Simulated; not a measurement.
# PdGeF6, r2SCAN +U with spin-orbit coupling: a self-consistent calculation at fixed positions

Program: an electronic-structure code (development build), plane waves with its own PAW datasets. The cell is a known structure type with other elements put in, then strained and with its atoms displaced. It was generated, and needn't be a real material.

## Input

Lengths are in Å, energies in eV and positions fractional. Keys for the starting density, mixing and convergence are left out.

```yaml
crystal:
  lattice:
    - [2.529957, 4.507187, 0.103037]
    - [-2.437128, 4.453592, 0.058613]
    - [-2.428514, 1.549768, 4.546746]
  atoms:
    - { symbol: Pd, position: [0.480943, 0.990531, 0.512789], spin: 1, spin_axis: [-0.45118, 0.28792, 0.84471] }
    - { symbol: Ge, position: [0.02283, 0.971423, 0.029591] }
    - { symbol: F, position: [0.377424, 0.585375, 0.247529] }
    - { symbol: F, position: [0.047903, 0.210265, 0.228032] }
    - { symbol: F, position: [0.840862, 0.726332, 0.285346] }
    - { symbol: F, position: [0.583787, 0.460951, 0.747282] }
    - { symbol: F, position: [0.001585, 0.801564, 0.809008] }
    - { symbol: F, position: [0.211643, 0.201866, 0.749936] }
kpoints:
  mp_grid: { grid: [4, 5, 4], shift: [0.5, 0.5, 0.0] }
magnetization:
  noncollinear: true
  spin_orbit: true
scf:
  occupations: { method: fermi_dirac }
hamiltonian:
  pseudopotentials: { kind: paw_fr }
  xc: r2scan
  hubbard:
    projectors: all-electron-ortho-atomic
    sites: [{ species: Pd, l: d, u_eff: 3.03 }]
basis:
  ecutwfc: 500
```

## Result

- Free energy: -16134.3846 eV per cell, -2016.7981 eV per atom (its zero depends on the PAW datasets)
- Energy extrapolated to zero smearing: -16134.3846 eV per cell
- Valence electrons: 74
- k-points at the start of the run: 80
- Spin: spinor wavefunctions
- Total spin moment of the cell: about (-0.9, 0.6, 1.7) μB

Electrons near each atom are the smooth valence density's integral over a sphere (radii in Å: Pd 1.40, Ge 1.40, F 0.96). The spheres may overlap, only waves up to 11 Å⁻¹ are summed, and the values aren't ionic charges. The spin moments are the program's own, under a smooth weight round each atom that overlaps its neighbours', so an atom can show some of a neighbour's spin and they needn't add up to the total.

| Atom | Electrons | Spin moment (x, y, z), μB |
|---|---|---|
| Pd 1 | 16.70 | -0.66, 0.42, 1.24 |
| Ge 2 | 14.25 | -0.01, 0.00, 0.01 |
| F 3 | 6.84 | -0.02, 0.01, 0.04 |
| F 4 | 6.69 | -0.05, 0.03, 0.10 |
| F 5 | 6.69 | -0.03, 0.02, 0.06 |
| F 6 | 6.69 | -0.06, 0.04, 0.11 |
| F 7 | 6.74 | -0.01, 0.01, 0.03 |
| F 8 | 6.72 | -0.06, 0.04, 0.11 |

Eigenvalues of the Hubbard occupation matrices (spin and orbital together):

- Pd 1 4d: 0.16 0.20 0.98 0.98 0.99 0.99 0.99 0.99 0.99 0.99

Long-wave Fourier components of the smooth valence density, as its integral over the cell times exp(-iG·r), in electrons:

| h k l | d, Å | Re | Im |
|---|---|---|---|
| 0 0 1 | 4.539 | -1.52 | -1.08 |
| 1 0 0 | 4.211 | 4.16 | -7.14 |
| 1 1 0 | 4.209 | -0.07 | -3.37 |
| 0 1 1 | 4.108 | 3.31 | 2.63 |
| 1 1 1 | 3.804 | 22.6 | 2.85 |
| 0 1 0 | 3.635 | 16.3 | 4.33 |
| 1 0 -1 | 3.631 | 23.2 | 4.17 |
| 1 0 1 | 2.732 | 22.6 | -6.11 |
| 0 1 2 | 2.674 | 18.3 | -1.84 |
| 1 1 -1 | 2.664 | 22.4 | 3.32 |
| 2 1 0 | 2.582 | 4.44 | 2.29 |
| 1 2 1 | 2.535 | 6.22 | 2.48 |
| 1 -1 -1 | 2.483 | 4.44 | -2.49 |
| 1 1 2 | 2.365 | -8.75 | -1.75 |

This state isn't known to be the ground state.
